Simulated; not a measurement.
# As2FeF6Li, PBE: a self-consistent calculation at fixed positions

Program: an electronic-structure code (development build), plane waves with its own PAW datasets. The cell is a known structure type with other elements put in, at an estimated volume. It was generated, and needn't be a real material.

## Input

Lengths are in Å, energies in eV and positions fractional. Keys for the starting density, mixing and convergence are left out.

```yaml
crystal:
  lattice:
    - [0.0, 3.82090399, 3.82090399]
    - [3.82090399, 0.0, 3.82090399]
    - [3.82090399, 3.82090399, 0.0]
  atoms:
    - { symbol: As, position: [0.25, 0.25, 0.25] }
    - { symbol: As, position: [0.75, 0.75, 0.75] }
    - { symbol: Fe, position: [0.0, 0.0, 0.0], spin: 4.0 }
    - { symbol: F, position: [0.7769, 0.2231, 0.2231] }
    - { symbol: F, position: [0.2231, 0.7769, 0.2231] }
    - { symbol: F, position: [0.2231, 0.7769, 0.7769] }
    - { symbol: F, position: [0.7769, 0.2231, 0.7769] }
    - { symbol: F, position: [0.2231, 0.2231, 0.7769] }
    - { symbol: F, position: [0.7769, 0.7769, 0.2231] }
    - { symbol: Li, position: [0.5, 0.5, 0.5] }
kpoints:
  mp_grid: { grid: [4, 4, 4], shift: [0.0, 0.0, 0.0] }
magnetization:
  spin_polarized: true
scf:
  occupations: { method: fermi_dirac }
hamiltonian:
  pseudopotentials: { kind: paw }
  xc: pbe
basis:
  ecutwfc: 420
```

## Result

- Free energy: -19241.5854 eV per cell, -1924.1585 eV per atom (its zero depends on the PAW datasets)
- Energy extrapolated to zero smearing: -19241.4952 eV per cell
- Valence electrons: 91
- k-points at the start of the run: 36 (the crystal's symmetry wasn't imposed)
- Spin: collinear
- Total spin moment of the cell: about 0.2 μB

Electrons near each atom are the smooth valence density's integral over a sphere (radii in Å: As 1.40, Fe 1.40, F 0.96, Li 1.40). The spheres may overlap, only waves up to 11 Å⁻¹ are summed, and the values aren't ionic charges. The spin moments are the program's own, from other spheres that don't overlap.

| Atom | Electrons | Spin moment, μB |
|---|---|---|
| As 1 | 13.42 | -0.66 |
| As 2 | 13.42 | 0.54 |
| Fe 3 | 20.05 | 0.33 |
| F 4 | 6.78 | 0.01 |
| F 5 | 6.78 | 0.01 |
| F 6 | 6.78 | 0.01 |
| F 7 | 6.78 | 0.01 |
| F 8 | 6.78 | 0.01 |
| F 9 | 6.78 | 0.01 |
| Li 10 | 2.97 | 0.00 |

Long-wave Fourier components of the smooth valence density, as its integral over the cell times exp(-iG·r), in electrons:

| h k l | d, Å | Re | Im |
|---|---|---|---|
| 0 1 0 | 4.412 | 17.4 | 0.00 |
| 1 0 0 | 4.412 | 17.4 | 0.00 |
| 0 0 1 | 4.412 | 17.4 | 0.00 |
| 1 1 1 | 4.412 | 17.4 | 0.00 |
| 1 1 0 | 3.821 | 4.71 | 0.00 |
| 0 1 1 | 3.821 | 4.71 | 0.00 |
| 1 0 1 | 3.821 | 4.71 | 0.00 |
| 0 1 -1 | 2.702 | 21.7 | 0.00 |
| 1 0 -1 | 2.702 | 21.7 | 0.00 |
| 1 2 1 | 2.702 | 21.7 | 0.00 |
| 1 -1 0 | 2.702 | 21.7 | 0.00 |
| 2 1 1 | 2.702 | 21.7 | 0.00 |
| 1 1 2 | 2.702 | 21.7 | 0.00 |
| 0 2 1 | 2.304 | 6.59 | 0.00 |

This state isn't known to be the ground state.
